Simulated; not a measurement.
# C8Ca4, r2SCAN: a self-consistent calculation at fixed positions

Program: an electronic-structure code (development build), plane waves with its own PAW datasets. The cell is strained, with displaced atoms. It was generated, and needn't be a real material.

## Input

Lengths are in Å, energies in eV and positions fractional. Keys for the starting density, mixing and convergence are left out.

```yaml
crystal:
  lattice:
    - [4.25191542, 5.94820836, -0.00251571]
    - [4.23594104, -5.95165894, 0.00866085]
    - [0.17028165, 0.2381943, -3.94628566]
  atoms:
    - { symbol: C, position: [0.31521481, 0.06400547, 0.81327278] }
    - { symbol: C, position: [0.69089363, 0.9452957, 0.19016278] }
    - { symbol: Ca, position: [0.51491889, 0.2365971, 0.29248788] }
    - { symbol: Ca, position: [0.48867272, 0.77034233, 0.7129611] }
    - { symbol: Ca, position: [0.9864968, 0.76518892, 0.20558942] }
    - { symbol: Ca, position: [0.01188339, 0.23226925, 0.77789862] }
    - { symbol: C, position: [0.19425537, 0.94420329, 0.69283715] }
    - { symbol: C, position: [0.81595878, 0.06023733, 0.31896517] }
    - { symbol: C, position: [0.74747595, 0.42961777, 0.67901028] }
    - { symbol: C, position: [0.2556575, 0.57675153, 0.30587772] }
    - { symbol: C, position: [0.75485425, 0.57072437, 0.80501605] }
    - { symbol: C, position: [0.2564517, 0.43513977, 0.19839688] }
kpoints:
  mp_grid: { grid: [3, 3, 5], shift: [0.0, 0.5, 0.5] }
magnetization:
  spin_polarized: false
scf:
  occupations: { method: fermi_dirac }
  lower_state_search: "off"
hamiltonian:
  pseudopotentials: { kind: paw }
  xc: r2scan
basis:
  ecutwfc: 500
```

## Result

- Free energy: -9297.5645 eV per cell, -774.7970 eV per atom (its zero depends on the PAW datasets)
- Energy extrapolated to zero smearing: -9297.5645 eV per cell
- Valence electrons: 72
- k-points at the start of the run: 23
- Spin: not polarised

Electrons near each atom are the smooth valence density's integral over a sphere (radii in Å: C 1.06, Ca 1.40). The spheres may overlap, only waves up to 11 Å⁻¹ are summed, and the values aren't ionic charges.

| Atom | Electrons |
|---|---|
| C 1 | 4.56 |
| C 2 | 4.51 |
| Ca 3 | 8.41 |
| Ca 4 | 8.38 |
| Ca 5 | 8.38 |
| Ca 6 | 8.38 |
| C 7 | 4.55 |
| C 8 | 4.52 |
| C 9 | 4.60 |
| C 10 | 4.62 |
| C 11 | 4.59 |
| C 12 | 4.61 |

Long-wave Fourier components of the smooth valence density, as its integral over the cell times exp(-iG·r), in electrons:

| h k l | d, Å | Re | Im |
|---|---|---|---|
| 0 1 0 | 6.907 | 3.99 | -0.07 |
| 1 0 0 | 6.896 | -0.30 | 0.23 |
| 1 -1 0 | 5.939 | -0.12 | -0.16 |
| 1 1 0 | 4.240 | 0.32 | 0.10 |
| 0 0 1 | 3.946 | -0.73 | 0.12 |
| 1 -2 0 | 3.590 | 0.17 | 0.76 |
| 2 -1 0 | 3.585 | 6.75 | 0.05 |
| 1 0 1 | 3.533 | 5.10 | -0.23 |
| 0 2 0 | 3.454 | -9.68 | -0.27 |
| 2 0 0 | 3.448 | 5.57 | 0.76 |
| 0 1 -1 | 3.428 | -0.03 | 0.47 |
| 0 1 1 | 3.425 | 0.39 | 1.52 |
| 1 -1 1 | 3.384 | -1.11 | -0.59 |
| 1 0 -1 | 3.326 | 3.00 | -0.48 |

This state isn't known to be the ground state.
